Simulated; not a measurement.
# Lu2Ge2Al, a composed functional with spin-orbit coupling: a self-consistent calculation at fixed positions

Program: an electronic-structure code (development build), plane waves with its own PAW datasets. The cell is a known structure type with other elements put in, then strained and with its atoms displaced. It was generated, and needn't be a real material.

## Input

Lengths are in Å, energies in eV and positions fractional. Keys for the starting density, mixing and convergence are left out.

```yaml
crystal:
  lattice:
    - [-0.021702, 0.010174, 4.141595]
    - [4.267655, -2.892191, 2.040774]
    - [4.296697, 2.9031, -2.086423]
  atoms:
    - { symbol: Lu, position: [0.515594, 0.784102, 0.747592] }
    - { symbol: Lu, position: [0.500207, 0.322549, 0.319069] }
    - { symbol: Ge, position: [0.733766, 0.746282, 0.292509] }
    - { symbol: Ge, position: [0.229258, 0.320251, 0.694303] }
    - { symbol: Al, position: [0.081182, 0.021655, 0.953996] }
kpoints:
  mp_grid: { grid: [3, 2, 2], shift: [0, 0, 0] }
magnetization:
  noncollinear: true
  spin_orbit: true
scf:
  occupations: { method: gaussian, width: 0.0886 }
hamiltonian:
  pseudopotentials: { kind: paw_fr }
  xc: { exchange: pbe, correlation: pbe, exx: { coeff: 0.12 } }
basis:
  ecutwfc: 420
```

## Result

The hybrid ran on the mesh above. Its free energy and density were then corrected to a 5×4×4 mesh, by adding the change that a PBE run showed between the two meshes.

- Free energy: -38611.0743 eV per cell, -7722.2149 eV per atom (its zero depends on the PAW datasets)
- Valence electrons: 81
- k-points at the start of the run: 8
- Spin: spinor wavefunctions, with every site's spin moment under 0.01 μB

Electrons near each atom are the smooth valence density's integral over a sphere (radii in Å: Lu 1.40, Ge 1.40, Al 1.40). The spheres may overlap, only waves up to 11 Å⁻¹ are summed, and the values aren't ionic charges.

| Atom | Electrons |
|---|---|
| Lu 1 | 23.01 |
| Lu 2 | 22.89 |
| Ge 3 | 13.27 |
| Ge 4 | 13.29 |
| Al 5 | 2.36 |

Long-wave Fourier components of the smooth valence density, as its integral over the cell times exp(-iG·r), in electrons:

| h k l | d, Å | Re | Im |
|---|---|---|---|
| 0 0 1 | 4.811 | -14.8 | 2.15 |
| 0 1 0 | 4.800 | -8.49 | 2.63 |
| 0 1 1 | 4.282 | -8.82 | 16.3 |
| 1 0 -1 | 3.744 | -9.81 | -0.67 |
| 1 1 0 | 3.713 | -17.7 | 0.26 |
| 1 0 0 | 3.379 | -35.6 | 1.43 |
| 1 1 -1 | 3.364 | -24.8 | 4.21 |
| 0 1 -1 | 2.903 | 17.7 | -0.31 |
| 1 -1 -1 | 2.662 | 24.8 | 13.4 |
| 1 0 -2 | 2.658 | 36.2 | 10.2 |
| 1 1 1 | 2.644 | 26.9 | -17.2 |
| 1 2 0 | 2.632 | 30.8 | -22.9 |
| 0 1 2 | 2.564 | 5.71 | -10.5 |
| 0 2 1 | 2.559 | 6.44 | -9.62 |

This state isn't known to be the ground state.
